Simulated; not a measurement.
# W2Ca2O8, r2SCAN: a self-consistent calculation at fixed positions

Program: an electronic-structure code (development build), plane waves with its own PAW datasets. The cell is a known structure type with other elements put in, at an estimated volume. It was generated, and needn't be a real material.

## Input

Lengths are in Å, energies in eV and positions fractional. Keys for the starting density, mixing and convergence are left out.

```yaml
crystal:
  lattice:
    - [4.988396, 0.0, 0.0]
    - [0.0, 6.082667, 0.0]
    - [-0.056258, 0.0, 5.240884]
  atoms:
    - { symbol: W, position: [0.0, 0.18258, 0.25] }
    - { symbol: W, position: [0.0, 0.81742, 0.75] }
    - { symbol: Ca, position: [0.5, 0.684, 0.25] }
    - { symbol: Ca, position: [0.5, 0.316, 0.75] }
    - { symbol: O, position: [0.2169, 0.1051, 0.9363] }
    - { symbol: O, position: [0.7831, 0.1051, 0.5637] }
    - { symbol: O, position: [0.7831, 0.8949, 0.0637] }
    - { symbol: O, position: [0.2169, 0.8949, 0.4363] }
    - { symbol: O, position: [0.2565, 0.3777, 0.3996] }
    - { symbol: O, position: [0.7435, 0.3777, 0.1004] }
    - { symbol: O, position: [0.7435, 0.6223, 0.6004] }
    - { symbol: O, position: [0.2565, 0.6223, 0.8996] }
kpoints:
  mp_grid: { grid: [4, 3, 4], shift: [0.0, 0.5, 0.5] }
magnetization:
  spin_polarized: false
scf:
  occupations: { method: fermi_dirac, width: 0.019 }
  lower_state_search: "off"
hamiltonian:
  pseudopotentials: { kind: paw }
  xc: r2scan
basis:
  ecutwfc: 500
```

## Result

- Free energy: -28996.9476 eV per cell, -2416.4123 eV per atom (its zero depends on the PAW datasets)
- Energy extrapolated to zero smearing: -28996.9476 eV per cell
- Valence electrons: 96
- k-points at the start of the run: 16
- Spin: not polarised

Electrons near each atom are the smooth valence density's integral over a sphere (radii in Å: W 1.40, Ca 1.40, O 0.95). The spheres may overlap, only waves up to 11 Å⁻¹ are summed, and the values aren't ionic charges.

| Atom | Electrons |
|---|---|
| W 1 | 12.56 |
| W 2 | 12.56 |
| Ca 3 | 8.81 |
| Ca 4 | 8.81 |
| O 5 | 5.70 |
| O 6 | 5.70 |
| O 7 | 5.70 |
| O 8 | 5.70 |
| O 9 | 5.70 |
| O 10 | 5.70 |
| O 11 | 5.70 |
| O 12 | 5.70 |

Long-wave Fourier components of the smooth valence density, as its integral over the cell times exp(-iG·r), in electrons:

| h k l | d, Å | Re | Im |
|---|---|---|---|
| 0 1 0 | 6.083 | 4.26 | 0.00 |
| 1 0 0 | 4.988 | 9.03 | 0.00 |
| 0 1 1 | 3.970 | -7.39 | 0.00 |
| 0 1 -1 | 3.970 | 7.39 | 0.00 |
| 1 1 0 | 3.857 | 16.5 | 0.00 |
| 1 -1 0 | 3.857 | 16.5 | 0.00 |
| 1 1 -1 | 3.119 | 22.9 | 0.00 |
| 1 -1 -1 | 3.119 | -22.9 | 0.00 |
| 1 1 1 | 3.094 | -22.5 | 0.00 |
| 1 -1 1 | 3.094 | 22.5 | 0.00 |
| 0 2 0 | 3.041 | -12.2 | 0.00 |
| 0 2 1 | 2.631 | -0.68 | 0.00 |
| 0 2 -1 | 2.631 | 0.68 | 0.00 |
| 0 0 2 | 2.620 | -5.72 | 0.00 |

This state isn't known to be the ground state.
